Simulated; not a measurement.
# B2LuGe2, r2SCAN: a self-consistent calculation at fixed positions

Program: an electronic-structure code (development build), plane waves with its own PAW datasets. The cell is a slab in vacuum. It was generated, and needn't be a real material.

## Input

Lengths are in Å, energies in eV and positions fractional. Keys for the starting density, mixing and convergence are left out.

```yaml
crystal:
  lattice:
    - [3.892864, 0.0, 0.0]
    - [1.946641, 3.279301, 0.0]
    - [0.0, 0.0, 16.422997]
  atoms:
    - { symbol: B, position: [0.639615, 0.665597, 0.056964] }
    - { symbol: B, position: [0.310022, 0.317165, 0.330772] }
    - { symbol: Lu, position: [0.994556, 0.973076, 0.193522] }
    - { symbol: Ge, position: [0.671937, 0.626499, 0.292657] }
    - { symbol: Ge, position: [0.314707, 0.314128, 0.094317] }
kpoints:
  mp_grid: { grid: [5, 6, 1], shift: [0.5, 0.5, 0.0] }
magnetization:
  spin_polarized: false
scf:
  occupations: { method: fermi_dirac }
  lower_state_search: "off"
hamiltonian:
  pseudopotentials: { kind: paw }
  xc: r2scan
basis:
  ecutwfc: 500
```

## Result

- Free energy: -23659.2856 eV per cell, -4731.8571 eV per atom (its zero depends on the PAW datasets)
- Energy extrapolated to zero smearing: -23659.2551 eV per cell
- Valence electrons: 59
- k-points at the start of the run: 15
- Spin: not polarised

Electrons near each atom are the smooth valence density's integral over a sphere (radii in Å: B 1.15, Lu 1.40, Ge 1.40). The spheres may overlap, only waves up to 11 Å⁻¹ are summed, and the values aren't ionic charges.

| Atom | Electrons |
|---|---|
| B 1 | 2.35 |
| B 2 | 2.34 |
| Lu 3 | 23.00 |
| Ge 4 | 13.18 |
| Ge 5 | 13.19 |

Long-wave Fourier components of the smooth valence density, as its integral over the cell times exp(-iG·r), in electrons:

| h k l | d, Å | Re | Im |
|---|---|---|---|
| 0 0 1 | 16.423 | 17.6 | -47.6 |
| 0 0 2 | 8.211 | -23.5 | -20.2 |
| 0 0 3 | 5.474 | -9.37 | 5.17 |
| 0 0 4 | 4.106 | -0.23 | -1.42 |
| 1 1 0 | 3.348 | 6.06 | 0.96 |
| 1 0 0 | 3.348 | 7.73 | 0.00 |
| 0 0 5 | 3.285 | -3.30 | -0.69 |
| 1 1 1 | 3.280 | -0.28 | -0.45 |
| 1 1 -1 | 3.280 | 2.54 | 16.7 |
| 1 0 1 | 3.280 | 6.76 | -17.3 |
| 1 0 -1 | 3.280 | 0.35 | 0.98 |
| 0 1 0 | 3.279 | 5.28 | 0.86 |
| 0 1 1 | 3.216 | 8.14 | -13.4 |
| 0 1 -1 | 3.216 | 0.42 | -0.09 |

This state isn't known to be the ground state.
